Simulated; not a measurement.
# Ho2Ta2O8, a composed functional: a self-consistent calculation at fixed positions

Program: an electronic-structure code (development build), plane waves with its own PAW datasets. The cell matches entry 7707608 of the Crystallography Open Database, at 0.993 times its volume per atom.

## Input

Lengths are in Å, energies in eV and positions fractional. Keys for the starting density, mixing and convergence are left out.

```yaml
crystal:
  lattice:
    - [5.101929, 0.0, 0.0]
    - [0.0, 5.44205, 0.0]
    - [-0.596011, 0.0, 5.255271]
  atoms:
    - { symbol: Ho, position: [0.5, 0.73345, 0.25] }
    - { symbol: Ho, position: [0.5, 0.26655, 0.75] }
    - { symbol: Ta, position: [0.0, 0.1945, 0.25] }
    - { symbol: Ta, position: [0.0, 0.8055, 0.75] }
    - { symbol: O, position: [0.2491, 0.4171, 0.3987] }
    - { symbol: O, position: [0.7509, 0.4171, 0.1013] }
    - { symbol: O, position: [0.7509, 0.5829, 0.6013] }
    - { symbol: O, position: [0.2491, 0.5829, 0.8987] }
    - { symbol: O, position: [0.2316, 0.0617, 0.0041] }
    - { symbol: O, position: [0.7684, 0.0617, 0.4959] }
    - { symbol: O, position: [0.7684, 0.9383, 0.9959] }
    - { symbol: O, position: [0.2316, 0.9383, 0.5041] }
kpoints:
  mp_grid: { grid: [4, 4, 4], shift: [0.5, 0.5, 0.5] }
magnetization:
  spin_polarized: false
scf:
  occupations: { method: gaussian, width: 0.0152 }
  lower_state_search: "off"
hamiltonian:
  pseudopotentials: { kind: paw }
  xc: { exchange: { rpbe: 0.4, rpw86: 0.6 }, correlation: pbesol }
basis:
  ecutwfc: 420
```

## Result

- Free energy: -47338.3883 eV per cell, -3944.8657 eV per atom (its zero depends on the PAW datasets)
- Energy extrapolated to zero smearing: -47338.3827 eV per cell
- Valence electrons: 116
- k-points at the start of the run: 16
- Spin: not polarised

Electrons near each atom are the smooth valence density's integral over a sphere (radii in Å: Ho 1.40, Ta 1.40, O 0.95). The spheres may overlap, only waves up to 11 Å⁻¹ are summed, and the values aren't ionic charges.

| Atom | Electrons |
|---|---|
| Ho 1 | 18.96 |
| Ho 2 | 18.96 |
| Ta 3 | 11.99 |
| Ta 4 | 11.99 |
| O 5 | 5.80 |
| O 6 | 5.80 |
| O 7 | 5.80 |
| O 8 | 5.80 |
| O 9 | 5.80 |
| O 10 | 5.80 |
| O 11 | 5.80 |
| O 12 | 5.80 |

Long-wave Fourier components of the smooth valence density, as its integral over the cell times exp(-iG·r), in electrons:

| h k l | d, Å | Re | Im |
|---|---|---|---|
| 0 1 0 | 5.442 | 4.40 | 0.00 |
| 1 0 0 | 5.069 | -12.8 | 0.00 |
| 0 1 1 | 3.780 | 9.39 | 0.00 |
| 0 1 -1 | 3.780 | -9.39 | 0.00 |
| 1 1 0 | 3.709 | 10.5 | 0.00 |
| 1 -1 0 | 3.709 | 10.5 | 0.00 |
| 1 1 -1 | 3.156 | 41.1 | 0.00 |
| 1 -1 -1 | 3.156 | -41.1 | 0.00 |
| 1 1 1 | 2.919 | -37.7 | 0.00 |
| 1 -1 1 | 2.919 | 37.7 | 0.00 |
| 0 2 0 | 2.721 | -12.8 | 0.00 |
| 0 0 2 | 2.628 | -14.1 | 0.00 |
| 2 0 0 | 2.535 | 2.56 | 0.00 |
| 1 0 -2 | 2.448 | 0.86 | 0.00 |

This state isn't known to be the ground state.
